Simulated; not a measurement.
# Co2N6BaPr, PBE: a self-consistent calculation at fixed positions

Program: an electronic-structure code (development build), plane waves with its own PAW datasets. The cell is a known structure type with other elements put in, then strained and with its atoms displaced. It was generated, and needn't be a real material.

## Input

Lengths are in Å, energies in eV and positions fractional. Keys for the starting density, mixing and convergence are left out.

```yaml
crystal:
  lattice:
    - [3.858055, -0.016642, -0.010061]
    - [-0.016642, 4.011334, -0.012324]
    - [-0.019646, -0.024065, 7.720367]
  atoms:
    - { symbol: Co, position: [0.495894, 0.46149, 0.275774] }
    - { symbol: Co, position: [0.496903, 0.506159, 0.769603] }
    - { symbol: "N", position: [0.465076, 0.995913, 0.217243] }
    - { symbol: "N", position: [0.005004, 0.48131, 0.223658] }
    - { symbol: "N", position: [0.502111, 0.007427, 0.799154] }
    - { symbol: "N", position: [0.968878, 0.564766, 0.798432] }
    - { symbol: Ba, position: [0.017752, 0.9506, 0.997099] }
    - { symbol: Pr, position: [0.93678, 0.014009, 0.495921] }
    - { symbol: "N", position: [0.565587, 0.518302, 0.966935] }
    - { symbol: "N", position: [0.472484, 0.552629, 0.496483] }
kpoints:
  mp_grid: { grid: [5, 5, 3], shift: [0.0, 0.0, 0.5] }
magnetization:
  spin_polarized: false
scf:
  occupations: { method: fermi_dirac }
  lower_state_search: "off"
hamiltonian:
  pseudopotentials: { kind: paw }
  xc: pbe
basis:
  ecutwfc: 420
```

## Result

- Free energy: -25432.7858 eV per cell, -2543.2786 eV per atom (its zero depends on the PAW datasets)
- Energy extrapolated to zero smearing: -25432.5054 eV per cell
- Valence electrons: 87
- k-points at the start of the run: 38
- Spin: not polarised

Electrons near each atom are the smooth valence density's integral over a sphere (radii in Å: Co 1.39, N 1.02, Ba 1.40, Pr 1.40). The spheres may overlap, only waves up to 11 Å⁻¹ are summed, and the values aren't ionic charges.

| Atom | Electrons |
|---|---|
| Co 1 | 17.67 |
| Co 2 | 18.44 |
| N 3 | 4.64 |
| N 4 | 4.64 |
| N 5 | 4.67 |
| N 6 | 4.78 |
| Ba 7 | 7.79 |
| Pr 8 | 10.27 |
| N 9 | 4.99 |
| N 10 | 4.81 |

Long-wave Fourier components of the smooth valence density, as its integral over the cell times exp(-iG·r), in electrons:

| h k l | d, Å | Re | Im |
|---|---|---|---|
| 0 0 1 | 7.720 | 1.12 | 0.52 |
| 0 1 0 | 4.011 | -22.2 | 0.96 |
| 0 0 2 | 3.860 | -20.3 | 11.8 |
| 1 0 0 | 3.858 | -23.2 | 2.42 |
| 0 1 -1 | 3.568 | 3.74 | 3.03 |
| 0 1 1 | 3.550 | -7.11 | 1.19 |
| 1 0 -1 | 3.458 | 1.01 | 0.02 |
| 1 0 1 | 3.444 | -2.88 | -1.91 |
| 1 -1 0 | 2.792 | 24.6 | -2.19 |
| 0 1 -2 | 2.790 | 24.5 | 11.3 |
| 0 1 2 | 2.773 | 24.3 | -4.25 |
| 1 1 0 | 2.769 | 24.4 | 2.81 |
| 1 0 -2 | 2.736 | 25.2 | 10.4 |
| 1 0 2 | 2.722 | 23.1 | -4.67 |

This state isn't known to be the ground state.
